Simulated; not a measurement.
# Rb2P6V2, r2SCAN: a self-consistent calculation at fixed positions

Program: an electronic-structure code (development build), plane waves with its own PAW datasets. The cell is a known structure type with other elements put in, then strained and with its atoms displaced. It was generated, and needn't be a real material.

## Input

Lengths are in Å, energies in eV and positions fractional. Keys for the starting density, mixing and convergence are left out.

```yaml
crystal:
  lattice:
    - [6.57554, 0.017978, -0.006305]
    - [-3.272201, 5.69712, 0.160335]
    - [-0.005352, 0.154059, 5.705083]
  atoms:
    - { symbol: Rb, position: [0.321562, 0.658382, 0.750513] }
    - { symbol: Rb, position: [0.650578, 0.339962, 0.242664] }
    - { symbol: P, position: [0.162503, 0.316504, 0.265326] }
    - { symbol: P, position: [0.820615, 0.14609, 0.753368] }
    - { symbol: P, position: [0.677183, 0.841509, 0.233393] }
    - { symbol: P, position: [0.819637, 0.6761, 0.75677] }
    - { symbol: P, position: [0.177468, 0.851855, 0.239221] }
    - { symbol: P, position: [0.308584, 0.159792, 0.752738] }
    - { symbol: V, position: [0.985181, 0.986561, 0.998988] }
    - { symbol: V, position: [0.988339, 0.009511, 0.496682] }
kpoints:
  mp_grid: { grid: [3, 3, 3], shift: [0.0, 0.5, 0.0] }
magnetization:
  spin_polarized: false
scf:
  occupations: { method: fermi_dirac, width: 0.0822 }
  lower_state_search: "off"
hamiltonian:
  pseudopotentials: { kind: paw }
  xc: r2scan
total_charge: 2
basis:
  ecutwfc: 500
```

## Result

- Free energy: -16960.4248 eV per cell, -1696.0425 eV per atom (its zero depends on the PAW datasets)
- Energy extrapolated to zero smearing: -16960.3723 eV per cell
- Valence electrons: 72
- k-points at the start of the run: 14
- Spin: not polarised

Electrons near each atom are the smooth valence density's integral over a sphere (radii in Å: Rb 1.40, P 1.39, V 1.40). The spheres may overlap, only waves up to 11 Å⁻¹ are summed, and the values aren't ionic charges.

| Atom | Electrons |
|---|---|
| Rb 1 | 7.47 |
| Rb 2 | 7.48 |
| P 3 | 4.32 |
| P 4 | 4.28 |
| P 5 | 4.34 |
| P 6 | 4.23 |
| P 7 | 4.16 |
| P 8 | 4.22 |
| V 9 | 12.88 |
| V 10 | 12.78 |

Long-wave Fourier components of the smooth valence density, as its integral over the cell times exp(-iG·r), in electrons:

| h k l | d, Å | Re | Im |
|---|---|---|---|
| 1 0 0 | 5.710 | 19.1 | 1.35 |
| 0 1 0 | 5.700 | 20.3 | 0.17 |
| 0 0 1 | 5.699 | 0.93 | -0.13 |
| 1 -1 0 | 5.682 | 21.3 | 1.43 |
| 0 1 1 | 4.144 | -5.31 | 1.65 |
| 1 0 1 | 4.086 | 4.65 | 1.48 |
| 1 -1 -1 | 4.083 | 5.95 | -1.09 |
| 1 0 -1 | 3.983 | -5.16 | 0.20 |
| 1 -1 1 | 3.967 | -5.86 | -2.27 |
| 0 1 -1 | 3.924 | 5.56 | 2.17 |
| 1 1 0 | 3.298 | 22.9 | 2.12 |
| 2 -1 0 | 3.288 | 22.7 | 4.27 |
| 1 -2 0 | 3.282 | 22.9 | 1.96 |
| 1 1 1 | 2.913 | -0.47 | 1.36 |

This state isn't known to be the ground state.
